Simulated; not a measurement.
# Eu4S4Li4, PBE +U: a self-consistent calculation at fixed positions

Program: an electronic-structure code (development build), plane waves with its own PAW datasets. The cell is a known structure type with other elements put in, at an estimated volume. It was generated, and needn't be a real material.

## Input

Lengths are in Å, energies in eV and positions fractional. Keys for the starting density, mixing and convergence are left out.

```yaml
crystal:
  lattice:
    - [8.21589886, 0.0, 0.0]
    - [-2.05397522, 3.55759141, 0.0]
    - [0.0, -2.37172456, 9.82643825]
  atoms:
    - { symbol: Eu, position: [0.19075, 0.763, 0.1445] }
    - { symbol: Eu, position: [0.69075, 0.763, 0.1445] }
    - { symbol: Eu, position: [0.30925, 0.237, 0.8555] }
    - { symbol: Eu, position: [0.80925, 0.237, 0.8555] }
    - { symbol: S, position: [0.15085, 0.6034, 0.9051] }
    - { symbol: S, position: [0.65085, 0.6034, 0.9051] }
    - { symbol: S, position: [0.34915, 0.3966, 0.0949] }
    - { symbol: S, position: [0.84915, 0.3966, 0.0949] }
    - { symbol: Li, position: [0.05795, 0.2318, 0.3477] }
    - { symbol: Li, position: [0.55795, 0.2318, 0.3477] }
    - { symbol: Li, position: [0.44205, 0.7682, 0.6523] }
    - { symbol: Li, position: [0.94205, 0.7682, 0.6523] }
kpoints:
  mp_grid: { grid: [3, 5, 2], shift: [0.5, 0.5, 0.0] }
magnetization:
  spin_polarized: true
scf:
  occupations: { method: fermi_dirac }
hamiltonian:
  pseudopotentials: { kind: paw }
  xc: pbe
  hubbard: { projectors: atomic, sites: [{ species: Eu, l: f, u_eff: 7.06 }] }
basis:
  ecutwfc: 420
```

## Result

- Free energy: -39491.5607 eV per cell, -3290.9634 eV per atom (its zero depends on the PAW datasets)
- Energy extrapolated to zero smearing: -39491.4958 eV per cell
- Valence electrons: 104
- k-points at the start of the run: 16
- Spin: collinear
- Total spin moment of the cell: about 28.6 μB

Electrons near each atom are the smooth valence density's integral over a sphere (radii in Å: Eu 1.40, S 1.32, Li 1.40). The spheres may overlap, only waves up to 11 Å⁻¹ are summed, and the values aren't ionic charges. The spin moments are the program's own, from other spheres that don't overlap.

| Atom | Electrons | Spin moment, μB |
|---|---|---|
| Eu 1 | 15.50 | 6.57 |
| Eu 2 | 15.50 | 6.57 |
| Eu 3 | 15.50 | 6.57 |
| Eu 4 | 15.50 | 6.57 |
| S 5 | 5.90 | -0.06 |
| S 6 | 5.90 | -0.06 |
| S 7 | 5.90 | -0.06 |
| S 8 | 5.90 | -0.06 |
| Li 9 | 2.35 | 0.09 |
| Li 10 | 2.35 | 0.09 |
| Li 11 | 2.35 | 0.09 |
| Li 12 | 2.35 | 0.09 |

Long-wave Fourier components of the smooth valence density, as its integral over the cell times exp(-iG·r), in electrons:

| h k l | d, Å | Re | Im |
|---|---|---|---|
| 0 0 1 | 9.826 | 51.4 | 0.00 |
| 0 0 2 | 4.913 | -9.09 | 0.00 |
| 0 1 -1 | 3.532 | -31.6 | 0.00 |
| 2 -1 0 | 3.532 | -31.6 | 0.00 |
| 2 0 0 | 3.532 | -31.6 | 0.00 |
| 0 1 0 | 3.458 | -6.27 | 0.00 |
| 2 -1 1 | 3.458 | -6.27 | 0.00 |
| 2 0 -1 | 3.458 | -6.27 | 0.00 |
| 0 0 3 | 3.276 | -34.5 | 0.00 |
| 0 1 -2 | 3.204 | -44.7 | 0.00 |
| 2 -1 -1 | 3.204 | -44.7 | 0.00 |
| 2 0 1 | 3.204 | -44.7 | 0.00 |
| 0 1 1 | 3.046 | 15.9 | 0.00 |
| 2 -1 2 | 3.046 | 15.9 | 0.00 |

This state isn't known to be the ground state.
